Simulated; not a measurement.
# Ti2N2Br2, r2SCAN: a self-consistent calculation at fixed positions

Program: an electronic-structure code (development build), plane waves with its own PAW datasets. The cell is strained, with displaced atoms. It was generated, and needn't be a real material.

## Input

Lengths are in Å, energies in eV and positions fractional. Keys for the starting density, mixing and convergence are left out.

```yaml
crystal:
  lattice:
    - [3.899511, 0.020669, 0.007577]
    - [0.017627, 3.330611, -0.015234]
    - [0.016076, -0.0379, 8.397775]
  atoms:
    - { symbol: Ti, position: [0.005787, 0.479032, 0.083771] }
    - { symbol: Ti, position: [0.494148, 0.995371, 0.915831] }
    - { symbol: "N", position: [0.002586, 0.99945, 0.943967] }
    - { symbol: "N", position: [0.505079, 0.502949, 0.050823] }
    - { symbol: Br, position: [0.021617, 0.975539, 0.333746] }
    - { symbol: Br, position: [0.502185, 0.484437, 0.668189] }
kpoints:
  mp_grid: { grid: [5, 5, 2], shift: [0.5, 0.0, 0.5] }
magnetization:
  spin_polarized: false
scf:
  occupations: { method: fermi_dirac }
  lower_state_search: "off"
hamiltonian:
  pseudopotentials: { kind: paw }
  xc: r2scan
basis:
  ecutwfc: 500
```

## Result

- Free energy: -11373.4977 eV per cell, -1895.5830 eV per atom (its zero depends on the PAW datasets)
- Energy extrapolated to zero smearing: -11373.4971 eV per cell
- Valence electrons: 48
- k-points at the start of the run: 25
- Spin: not polarised

Electrons near each atom are the smooth valence density's integral over a sphere (radii in Å: Ti 1.40, N 1.02, Br 1.40). The spheres may overlap, only waves up to 11 Å⁻¹ are summed, and the values aren't ionic charges.

| Atom | Electrons |
|---|---|
| Ti 1 | 11.53 |
| Ti 2 | 11.60 |
| N 3 | 5.05 |
| N 4 | 5.06 |
| Br 5 | 6.09 |
| Br 6 | 6.10 |

Long-wave Fourier components of the smooth valence density, as the integral over the cell of the density times exp(-iG·r), in electrons:

| h k l | d, Å | Re | Im |
|---|---|---|---|
| 0 0 1 | 8.398 | 21.8 | 0.21 |
| 0 0 2 | 4.199 | 10.7 | 0.30 |
| 1 0 0 | 3.899 | -0.04 | -1.07 |
| 1 0 1 | 3.542 | -0.47 | -12.1 |
| 1 0 -1 | 3.531 | 0.35 | 11.6 |
| 0 1 0 | 3.330 | 0.04 | -0.53 |
| 0 1 -1 | 3.106 | -0.12 | -5.07 |
| 0 1 1 | 3.086 | 0.09 | 3.73 |
| 1 0 2 | 2.863 | 0.39 | -3.54 |
| 1 0 -2 | 2.852 | -0.47 | 3.45 |
| 0 0 3 | 2.799 | 8.53 | 0.08 |
| 0 1 -2 | 2.621 | 1.24 | -18.9 |
| 0 1 2 | 2.598 | -1.37 | 18.0 |
| 1 1 0 | 2.546 | -2.49 | -1.00 |

This state isn't known to be the ground state.
